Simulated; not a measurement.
# Pb2Pt4O8, a composed functional: a self-consistent calculation at fixed positions

Program: an electronic-structure code (development build), plane waves with its own PAW datasets. The cell is strained, with displaced atoms. It was generated, and needn't be a real material.

## Input

Lengths are in Å, energies in eV and positions fractional. Keys for the starting density, mixing and convergence are left out.

```yaml
crystal:
  lattice:
    - [6.138861, -0.00653, -0.000297]
    - [-2.852886, 6.073273, 0.001484]
    - [-1.794091, -1.621723, 5.051867]
  atoms:
    - { symbol: Pb, position: [0.767664, 0.856088, 0.136614] }
    - { symbol: Pb, position: [0.229943, 0.129207, 0.850236] }
    - { symbol: Pt, position: [0.028149, 0.526457, 0.467008] }
    - { symbol: Pt, position: [0.507746, 0.998657, 0.495609] }
    - { symbol: Pt, position: [0.940625, 0.477204, 0.948837] }
    - { symbol: Pt, position: [0.503013, 0.489354, 0.543359] }
    - { symbol: O, position: [0.630287, 0.307997, 0.369379] }
    - { symbol: O, position: [0.415193, 0.710024, 0.690751] }
    - { symbol: O, position: [0.355691, 0.506242, 0.121875] }
    - { symbol: O, position: [0.672586, 0.487656, 0.883394] }
    - { symbol: O, position: [0.169342, 0.870988, 0.176207] }
    - { symbol: O, position: [0.808285, 0.158809, 0.86728] }
    - { symbol: O, position: [0.152046, 0.287604, 0.478637] }
    - { symbol: O, position: [0.854013, 0.707611, 0.512036] }
kpoints:
  mp_grid: { grid: [4, 3, 4], shift: [0.0, 0.5, 0.0] }
magnetization:
  spin_polarized: false
scf:
  occupations: { method: methfessel_paxton, width: 0.1358 }
  lower_state_search: "off"
hamiltonian:
  pseudopotentials: { kind: paw }
  xc: { exchange: rpbe, correlation: none }
basis:
  ecutwfc: 420
```

## Result

- Free energy: -77668.8868 eV per cell, -5547.7776 eV per atom (its zero depends on the PAW datasets)
- Energy extrapolated to zero smearing: -77668.8853 eV per cell
- Valence electrons: 148
- k-points at the start of the run: 26
- Spin: not polarised

Electrons near each atom are the smooth valence density's integral over a sphere (radii in Å: Pb 1.40, Pt 1.40, O 0.95). The spheres may overlap, only waves up to 11 Å⁻¹ are summed, and the values aren't ionic charges.

| Atom | Electrons |
|---|---|
| Pb 1 | 11.90 |
| Pb 2 | 11.82 |
| Pt 3 | 17.29 |
| Pt 4 | 16.99 |
| Pt 5 | 18.12 |
| Pt 6 | 17.79 |
| O 7 | 5.65 |
| O 8 | 5.72 |
| O 9 | 5.55 |
| O 10 | 6.21 |
| O 11 | 5.62 |
| O 12 | 5.72 |
| O 13 | 5.76 |
| O 14 | 5.68 |

Long-wave Fourier components of the smooth valence density, as the integral over the cell of the density times exp(-iG·r), in electrons:

| h k l | d, Å | Re | Im |
|---|---|---|---|
| 0 1 0 | 5.779 | -25.7 | -0.50 |
| 1 -1 0 | 5.334 | -8.01 | -5.58 |
| 0 0 1 | 5.052 | -18.4 | 5.27 |
| 1 0 0 | 5.050 | -1.82 | 5.54 |
| 1 0 -1 | 4.675 | 19.8 | 11.1 |
| 0 1 -1 | 4.556 | -3.00 | 3.08 |
| 1 -1 -1 | 3.996 | 6.46 | -2.02 |
| 1 -1 1 | 3.409 | 7.38 | 0.17 |
| 1 1 -1 | 3.357 | -10.7 | -12.4 |
| 0 1 1 | 3.332 | 15.3 | -6.67 |
| 1 -2 0 | 3.316 | 3.60 | 2.26 |
| 1 1 0 | 3.113 | -17.5 | -3.25 |
| 1 0 1 | 3.001 | 19.9 | 2.18 |
| 2 -1 -1 | 2.966 | -27.9 | -5.22 |

This state isn't known to be the ground state.
